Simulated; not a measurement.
# Si2TbRh2, a composed functional: a self-consistent calculation at fixed positions

Program: an electronic-structure code (development build), plane waves with its own PAW datasets. The cell matches entry 1538975 of the Crystallography Open Database, at 1.041 times its volume per atom.

## Input

Lengths are in Å, energies in eV and positions fractional. Keys for the starting density, mixing and convergence are left out.

```yaml
crystal:
  lattice:
    - [-2.0429384, 2.0429384, 5.04779619]
    - [2.0429384, -2.0429384, 5.04779619]
    - [2.0429384, 2.0429384, -5.04779619]
  symmetry: { detect: false, time_reversal: true }
  atoms:
    - { symbol: Si, position: [0.375, 0.375, 0.0] }
    - { symbol: Si, position: [0.625, 0.625, 0.0] }
    - { symbol: Tb, position: [0.0, 0.0, 0.0], spin: 6.0 }
    - { symbol: Rh, position: [0.75, 0.25, 0.5], spin: 1.0 }
    - { symbol: Rh, position: [0.25, 0.75, 0.5], spin: 1.0 }
kpoints:
  mp_grid: { grid: [5, 5, 6], shift: [0.0, 0.0, 0.0] }
magnetization:
  spin_polarized: true
scf:
  occupations: { method: fermi_dirac, width: 0.0102 }
  lower_state_search: "off"
hamiltonian:
  pseudopotentials: { kind: paw }
  xc:
    exchange: { pbe: { weight: 1.0, kappa: 1.227, mu: 0.1443 } }
    correlation: { lda: 1.0 }
basis:
  ecutwfc: 420
```

## Result

- Free energy: -24009.2854 eV per cell, -4801.8571 eV per atom (its zero depends on the PAW datasets)
- Energy extrapolated to zero smearing: -24009.2841 eV per cell
- Valence electrons: 61
- k-points at the start of the run: 76
- Spin: collinear
- Total spin moment of the cell: about 5.9 μB

Electrons near each atom are the smooth valence density's integral over a sphere (radii in Å: Si 1.40, Tb 1.40, Rh 1.40). The spheres may overlap, only waves up to 11 Å⁻¹ are summed, and the values aren't ionic charges. The spin moments are the program's own, from other spheres that don't overlap.

| Atom | Electrons | Spin moment, μB |
|---|---|---|
| Si 1 | 3.84 | 0.00 |
| Si 2 | 3.84 | 0.00 |
| Tb 3 | 16.75 | 5.79 |
| Rh 4 | 16.58 | 0.02 |
| Rh 5 | 16.58 | 0.02 |

Long-wave Fourier components of the smooth valence density, as its integral over the cell times exp(-iG·r), in electrons:

| h k l | d, Å | Re | Im |
|---|---|---|---|
| 1 1 -1 | 5.048 | -13.2 | 0.00 |
| 0 1 0 | 3.787 | 10.9 | 0.00 |
| 0 1 -1 | 3.787 | 10.9 | 0.00 |
| 1 0 0 | 3.787 | 10.9 | 0.00 |
| 1 0 -1 | 3.787 | 10.9 | 0.00 |
| 0 0 1 | 2.889 | -7.69 | 0.00 |
| 1 -1 0 | 2.889 | -7.69 | 0.00 |
| 1 2 -2 | 2.598 | 11.2 | 0.00 |
| 1 2 -1 | 2.598 | 11.2 | 0.00 |
| 2 1 -2 | 2.598 | 11.2 | 0.00 |
| 2 1 -1 | 2.598 | 11.2 | 0.00 |
| 2 2 -2 | 2.524 | 26.8 | 0.00 |
| 0 2 -1 | 2.507 | 27.9 | 0.00 |
| 1 1 0 | 2.507 | 27.9 | 0.00 |

This state isn't known to be the ground state. An open f shell has many self-consistent states, and a run often ends in a higher one.
